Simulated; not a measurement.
# TiS2Li, r2SCANh: a self-consistent calculation at fixed positions

Program: an electronic-structure code (development build), plane waves with its own PAW datasets. The cell is strained, with displaced atoms. It was generated, and needn't be a real material.

## Input

Lengths are in Å, energies in eV and positions fractional. Keys for the starting density, mixing and convergence are left out.

```yaml
crystal:
  lattice:
    - [1.668289, 2.819145, -0.060086]
    - [-1.765782, 2.875432, -0.003081]
    - [-0.101979, -0.065241, 6.360195]
  atoms:
    - { symbol: Ti, position: [0.953328, 0.995175, 0.994063], spin: 1.0 }
    - { symbol: S, position: [0.359423, 0.354319, 0.236415] }
    - { symbol: S, position: [0.651324, 0.676372, 0.762852] }
    - { symbol: Li, position: [0.016772, 0.97874, 0.493323] }
kpoints:
  mp_grid: { grid: [6, 6, 3], shift: [0, 0, 0] }
magnetization:
  spin_polarized: true
scf:
  occupations: { method: fermi_dirac, width: 0.0197 }
hamiltonian:
  pseudopotentials: { kind: paw }
  xc: r2scanh
basis:
  ecutwfc: 500
```

## Result

- Free energy: -4526.5669 eV per cell, -1131.6417 eV per atom (its zero depends on the PAW datasets)
- Energy extrapolated to zero smearing: -4526.5668 eV per cell
- Valence electrons: 27
- k-points at the start of the run: 56
- Spin: collinear
- Total spin moment of the cell: about 0.9 μB

Electrons near each atom are the smooth valence density's integral over a sphere (radii in Å: Ti 1.40, S 1.32, Li 1.40). The spheres may overlap, only waves up to 11 Å⁻¹ are summed, and the values aren't ionic charges. The spin moments are the program's own, from other spheres that don't overlap.

| Atom | Electrons | Spin moment, μB |
|---|---|---|
| Ti 1 | 11.09 | 0.61 |
| S 2 | 5.52 | -0.02 |
| S 3 | 5.56 | -0.01 |
| Li 4 | 2.82 | 0.01 |

Long-wave Fourier components of the smooth valence density, as the integral over the cell of the density times exp(-iG·r), in electrons:

| h k l | d, Å | Re | Im |
|---|---|---|---|
| 0 0 1 | 6.356 | 8.73 | 0.28 |
| 0 0 2 | 3.178 | 3.56 | 0.71 |
| 0 1 0 | 2.984 | 6.26 | 0.75 |
| 1 0 0 | 2.895 | 5.49 | 1.97 |
| 1 1 0 | 2.846 | 6.71 | 2.51 |
| 0 1 1 | 2.719 | 0.99 | 0.53 |
| 0 1 -1 | 2.683 | 8.30 | -0.55 |
| 1 0 -1 | 2.675 | 7.80 | 1.83 |
| 1 1 -1 | 2.619 | 0.59 | 2.41 |
| 1 0 1 | 2.597 | 1.00 | 2.33 |
| 1 1 1 | 2.576 | 7.72 | 1.68 |
| 0 1 2 | 2.194 | 7.67 | 0.82 |
| 1 0 -2 | 2.183 | 8.46 | 0.76 |
| 0 1 -2 | 2.157 | 8.29 | -0.32 |

This state isn't known to be the ground state. A hybrid can settle in a wrong state on a partly filled d or f shell, so these values are doubtful.
